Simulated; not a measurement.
# Fe2Cl4, PBE: a self-consistent calculation at fixed positions

Program: an electronic-structure code (development build), plane waves with its own PAW datasets. The cell is a known structure type with other elements put in, at an estimated volume. It was generated, and needn't be a real material.

## Input

Lengths are in Å, energies in eV and positions fractional. Keys for the starting density, mixing and convergence are left out.

```yaml
crystal:
  lattice:
    - [5.96299789, 0.0, 0.0]
    - [0.0, 5.96299789, 0.0]
    - [0.0, 0.0, 3.91978666]
  atoms:
    - { symbol: Fe, position: [0.0, 0.0, 0.0], spin: 4.0 }
    - { symbol: Fe, position: [0.5, 0.5, 0.5], spin: -4.0 }
    - { symbol: Cl, position: [0.304, 0.304, 0.0] }
    - { symbol: Cl, position: [0.696, 0.696, 0.0] }
    - { symbol: Cl, position: [0.804, 0.196, 0.5] }
    - { symbol: Cl, position: [0.196, 0.804, 0.5] }
kpoints:
  mp_grid: { grid: [3, 3, 5], shift: [0.5, 0.5, 0.5] }
magnetization:
  spin_polarized: true
scf:
  occupations: { method: fermi_dirac, width: 0.0565 }
hamiltonian:
  pseudopotentials: { kind: paw }
  xc: pbe
basis:
  ecutwfc: 420
```

## Result

- Free energy: -13282.7338 eV per cell, -2213.7890 eV per atom (its zero depends on the PAW datasets)
- Energy extrapolated to zero smearing: -13282.7224 eV per cell
- Valence electrons: 60
- k-points at the start of the run: 12
- Spin: collinear
- Total spin moment of the cell: about 0.0 μB

Electrons near each atom are the smooth valence density's integral over a sphere (radii in Å: Fe 1.40, Cl 1.28). The spheres may overlap, only waves up to 11 Å⁻¹ are summed, and the values aren't ionic charges. The spin moments are the program's own, from other spheres that don't overlap.

| Atom | Electrons | Spin moment, μB |
|---|---|---|
| Fe 1 | 14.88 | 3.46 |
| Fe 2 | 14.88 | -3.46 |
| Cl 3 | 6.21 | -0.02 |
| Cl 4 | 6.21 | -0.02 |
| Cl 5 | 6.21 | 0.02 |
| Cl 6 | 6.21 | 0.02 |

Long-wave Fourier components of the smooth valence density, as the integral over the cell of the density times exp(-iG·r), in electrons:

| h k l | d, Å | Re | Im |
|---|---|---|---|
| 1 1 0 | 4.216 | 28.1 | 0.00 |
| 1 -1 0 | 4.216 | 28.1 | 0.00 |
| 0 1 1 | 3.276 | 18.3 | 0.00 |
| 0 1 -1 | 3.276 | 18.3 | 0.00 |
| 1 0 1 | 3.276 | 18.3 | 0.00 |
| 1 0 -1 | 3.276 | 18.3 | 0.00 |
| 0 2 0 | 2.982 | 11.8 | 0.00 |
| 2 0 0 | 2.982 | 11.8 | 0.00 |
| 1 1 1 | 2.871 | -11.6 | 0.00 |
| 1 1 -1 | 2.871 | -11.6 | 0.00 |
| 1 -1 1 | 2.871 | 11.6 | 0.00 |
| 1 -1 -1 | 2.871 | 11.6 | 0.00 |
| 1 2 0 | 2.667 | 7.01 | 0.00 |
| 1 -2 0 | 2.667 | -7.01 | 0.00 |

This state isn't known to be the ground state.
